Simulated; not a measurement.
# VSe6AgP2Ba2MnTeCl6, r2SCAN: a self-consistent calculation at fixed positions

Program: an electronic-structure code (development build), plane waves with its own PAW datasets. The cell is a stack of two films. It was generated, and needn't be a real material.

## Input

Lengths are in Å, energies in eV and positions fractional. Keys for the starting density, mixing and convergence are left out.

```yaml
crystal:
  lattice:
    - [6.954991, -0.012752, 0.056806]
    - [2.635108, 6.066127, 0.022519]
    - [0.096509, 0.001774, 11.715341]
  atoms:
    - { symbol: V, position: [0.658957, 0.922041, 0.396765], spin: 2.0 }
    - { symbol: Se, position: [0.395078, 0.657422, 0.070899], spin: 0.0 }
    - { symbol: Se, position: [0.9193, 0.216861, 0.072074], spin: 0.0 }
    - { symbol: Ag, position: [0.657639, 0.941409, 0.077935], spin: 0.0 }
    - { symbol: Se, position: [0.405177, 0.190524, 0.265772], spin: 0.0 }
    - { symbol: Se, position: [0.90262, 0.69002, 0.261674], spin: 0.0 }
    - { symbol: P, position: [0.489076, 0.500897, 0.240388], spin: 0.0 }
    - { symbol: P, position: [0.821689, 0.385403, 0.240723], spin: 0.0 }
    - { symbol: Se, position: [0.909748, 0.176117, 0.391609], spin: 0.0 }
    - { symbol: Se, position: [0.402331, 0.716072, 0.389431], spin: 0.0 }
    - { symbol: Ba, position: [0.283659, 0.966093, 0.821965], spin: 0.0 }
    - { symbol: Ba, position: [0.622392, 0.299538, 0.589458], spin: 0.0 }
    - { symbol: Mn, position: [0.956753, 0.62707, 0.705709], spin: 4.5 }
    - { symbol: Te, position: [0.622684, 0.30124, 0.939132], spin: 0.0 }
    - { symbol: Cl, position: [0.129649, 0.802262, 0.586086], spin: 0.0 }
    - { symbol: Cl, position: [0.780845, 0.981612, 0.83051], spin: 0.0 }
    - { symbol: Cl, position: [0.782855, 0.457478, 0.829528], spin: 0.0 }
    - { symbol: Cl, position: [0.132603, 0.293491, 0.577592], spin: 0.0 }
    - { symbol: Cl, position: [0.312799, 0.458644, 0.82611], spin: 0.0 }
    - { symbol: Cl, position: [0.600413, 0.81455, 0.590826], spin: 0.0 }
kpoints:
  mp_grid: { grid: [3, 3, 2], shift: [0.0, 0.5, 0.0] }
magnetization:
  spin_polarized: true
scf:
  occupations: { method: fermi_dirac, width: 0.0463 }
hamiltonian:
  pseudopotentials: { kind: paw }
  xc: r2scan
basis:
  ecutwfc: 500
```

## Result

- Free energy: -74250.5521 eV per cell, -3712.5276 eV per atom (its zero depends on the PAW datasets)
- Energy extrapolated to zero smearing: -74250.5498 eV per cell
- Valence electrons: 231
- k-points at the start of the run: 10
- Spin: collinear

Electrons near each atom are the smooth valence density's integral over a sphere (radii in Å: V 1.40, Se 1.40, Ag 1.40, P 1.39, Ba 1.40, Mn 1.40, Te 1.40, Cl 1.28). The spheres may overlap, only waves up to 11 Å⁻¹ are summed, and the values aren't ionic charges. The spin moments are the program's own, from other spheres that don't overlap.

| Atom | Electrons | Spin moment, μB |
|---|---|---|
| V 1 | 12.10 | 2.16 |
| Se 2 | 15.13 | 0.01 |
| Se 3 | 15.24 | -0.04 |
| Ag 4 | 17.96 | 0.00 |
| Se 5 | 15.03 | -0.03 |
| Se 6 | 15.13 | -0.08 |
| P 7 | 5.02 | 0.04 |
| P 8 | 5.07 | -0.08 |
| Se 9 | 15.21 | -0.04 |
| Se 10 | 15.17 | -0.01 |
| Ba 11 | 7.27 | -0.01 |
| Ba 12 | 7.35 | 0.01 |
| Mn 13 | 13.98 | 4.22 |
| Te 14 | 14.54 | -0.03 |
| Cl 15 | 6.27 | 0.04 |
| Cl 16 | 6.39 | 0.00 |
| Cl 17 | 6.53 | 0.01 |
| Cl 18 | 6.23 | 0.05 |
| Cl 19 | 6.36 | 0.00 |
| Cl 20 | 6.30 | 0.04 |

Long-wave Fourier components of the smooth valence density, as its integral over the cell times exp(-iG·r), in electrons:

| h k l | d, Å | Re | Im |
|---|---|---|---|
| 0 0 1 | 11.714 | 6.76 | -29.3 |
| 1 0 0 | 6.384 | -16.6 | 37.1 |
| 0 1 0 | 6.071 | 5.92 | 2.28 |
| 0 0 2 | 5.857 | -3.50 | 7.13 |
| 1 1 0 | 5.662 | 6.08 | 7.46 |
| 1 0 1 | 5.641 | -6.00 | 27.6 |
| 1 0 -1 | 5.571 | -22.3 | -3.27 |
| 0 1 1 | 5.391 | -2.38 | -30.4 |
| 0 1 -1 | 5.389 | -3.16 | 1.32 |
| 1 1 1 | 5.125 | 9.85 | 8.20 |
| 1 1 -1 | 5.071 | 18.9 | 2.89 |
| 1 0 2 | 4.348 | -21.2 | -2.08 |
| 1 0 -2 | 4.284 | -16.6 | 19.7 |
| 0 1 2 | 4.216 | 27.6 | -5.48 |

This state isn't known to be the ground state.
